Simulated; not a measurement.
# Tm2AlSi2, r2SCAN +U: a self-consistent calculation at fixed positions

Program: an electronic-structure code (development build), plane waves with its own PAW datasets. The cell is a known structure type with other elements put in, then strained and with its atoms displaced. It was generated, and needn't be a real material.

## Input

Lengths are in Å, energies in eV and positions fractional. Keys for the starting density, mixing and convergence are left out.

```yaml
crystal:
  lattice:
    - [-0.000591, -0.009066, 4.023733]
    - [4.204596, -2.799478, 2.017696]
    - [4.231532, 2.838903, -2.018958]
  atoms:
    - { symbol: Tm, position: [0.515819, 0.700193, 0.713946] }
    - { symbol: Tm, position: [0.504741, 0.27214, 0.304802] }
    - { symbol: Al, position: [0.012053, 0.002261, 0.005994] }
    - { symbol: Si, position: [0.769799, 0.719169, 0.282097] }
    - { symbol: Si, position: [0.201563, 0.28772, 0.715259] }
kpoints:
  mp_grid: { grid: [6, 4, 4], shift: [0.0, 0.0, 0.0] }
magnetization:
  spin_polarized: false
scf:
  occupations: { method: fermi_dirac }
hamiltonian:
  pseudopotentials: { kind: paw }
  xc: r2scan
  hubbard:
    projectors: all-electron-ortho-atomic
    sites: [{ species: Tm, l: f, u_eff: 7.31 }]
basis:
  ecutwfc: 500
```

## Result

- Free energy: -27661.6244 eV per cell, -5532.3249 eV per atom (its zero depends on the PAW datasets)
- Energy extrapolated to zero smearing: -27661.5291 eV per cell
- Valence electrons: 57
- k-points at the start of the run: 52
- Spin: not polarised

Electrons near each atom are the smooth valence density's integral over a sphere (radii in Å: Tm 1.40, Al 1.40, Si 1.40). The spheres may overlap, only waves up to 11 Å⁻¹ are summed, and the values aren't ionic charges.

| Atom | Electrons |
|---|---|
| Tm 1 | 20.83 |
| Tm 2 | 20.83 |
| Al 3 | 2.24 |
| Si 4 | 3.57 |
| Si 5 | 3.54 |

Eigenvalues of the Hubbard occupation matrices (for one spin):

- Tm 1 4f: 0.11 1.00 1.00 1.00 1.00 1.00 1.00
- Tm 2 4f: 0.10 1.00 1.00 1.00 1.00 1.00 1.00

Long-wave Fourier components of the smooth valence density, as its integral over the cell times exp(-iG·r), in electrons:

| h k l | d, Å | Re | Im |
|---|---|---|---|
| 0 0 1 | 4.703 | -10.2 | 0.56 |
| 0 1 0 | 4.662 | -8.01 | -0.75 |
| 0 1 1 | 4.218 | -26.5 | -1.04 |
| 1 0 -1 | 3.632 | 8.43 | -0.40 |
| 1 1 0 | 3.631 | 4.09 | -0.20 |
| 1 1 -1 | 3.280 | -31.3 | -2.68 |
| 1 0 0 | 3.266 | -31.3 | 2.12 |
| 0 1 -1 | 2.814 | 28.3 | 4.44 |
| 1 0 -2 | 2.597 | 23.8 | 1.26 |
| 1 1 1 | 2.589 | 25.6 | -0.92 |
| 1 2 0 | 2.582 | 26.2 | 2.82 |
| 1 -1 -1 | 2.576 | 24.5 | -2.20 |
| 0 1 2 | 2.525 | 19.8 | -0.63 |
| 0 2 1 | 2.506 | 18.4 | 2.13 |

This state isn't known to be the ground state.
